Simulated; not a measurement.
# Se2Cd2, a composed functional: a self-consistent calculation at fixed positions

Program: an electronic-structure code (development build), plane waves with its own PAW datasets. The cell is a crystal's, with a point defect. It was generated, and needn't be a real material.

## Input

Lengths are in Å, energies in eV and positions fractional. Keys for the starting density, mixing and convergence are left out.

```yaml
crystal:
  lattice:
    - [4.410112, -0.01585, 0.006878]
    - [-2.218782, 3.844363, 0.006861]
    - [0.011229, 0.019417, 7.149021]
  atoms:
    - { symbol: Se, position: [0.360246, 0.745988, 0.973214] }
    - { symbol: Cd, position: [0.604384, 0.249986, 0.48128] }
    - { symbol: Se, position: [0.369036, 0.751713, 0.359558] }
    - { symbol: Cd, position: [0.603408, 0.373636, 0.891813] }
kpoints:
  mp_grid: { grid: [3, 3, 2], shift: [0, 0, 0] }
magnetization:
  spin_polarized: false
scf:
  occupations: { method: fermi_dirac, width: 0.1091 }
hamiltonian:
  pseudopotentials: { kind: paw }
  xc:
    exchange: pbe
    correlation: pbe
    exx: [{ coeff: 0.301, omega: 0.711 }, { coeff: 0.099 }]
basis:
  ecutwfc: 420
```

## Result

The hybrid ran on the mesh above. Its free energy and density were then corrected to a 5×5×3 mesh, by adding the change that a PBE run showed between the two meshes.

- Free energy: -27457.2299 eV per cell, -6864.3075 eV per atom (its zero depends on the PAW datasets)
- Valence electrons: 72
- k-points at the start of the run: 10
- Spin: not polarised

Electrons near each atom are the smooth valence density's integral over a sphere (radii in Å: Se 1.40, Cd 1.40). The spheres may overlap, only waves up to 11 Å⁻¹ are summed, and the values aren't ionic charges.

| Atom | Electrons |
|---|---|
| Se 1 | 15.05 |
| Cd 2 | 19.00 |
| Se 3 | 15.29 |
| Cd 4 | 18.78 |

Long-wave Fourier components of the smooth valence density, as its integral over the cell times exp(-iG·r), in electrons:

| h k l | d, Å | Re | Im |
|---|---|---|---|
| 0 0 1 | 7.149 | 1.17 | 0.48 |
| 0 1 0 | 3.836 | -10.9 | -1.38 |
| 1 -1 0 | 3.835 | -26.1 | -10.9 |
| 1 0 0 | 3.812 | -40.7 | 0.01 |
| 0 0 2 | 3.575 | 26.6 | 33.8 |
| 0 1 1 | 3.388 | 3.61 | 3.82 |
| 1 -1 1 | 3.380 | 19.5 | 10.2 |
| 1 -1 -1 | 3.380 | -5.45 | -4.52 |
| 0 1 -1 | 3.373 | -20.1 | 17.0 |
| 1 0 1 | 3.371 | -9.41 | -6.41 |
| 1 0 -1 | 3.356 | 9.68 | -4.25 |
| 0 1 2 | 2.622 | -3.70 | -14.5 |
| 1 -1 2 | 2.615 | -7.12 | -16.9 |
| 1 -1 -2 | 2.615 | -17.9 | 2.86 |

This state isn't known to be the ground state.
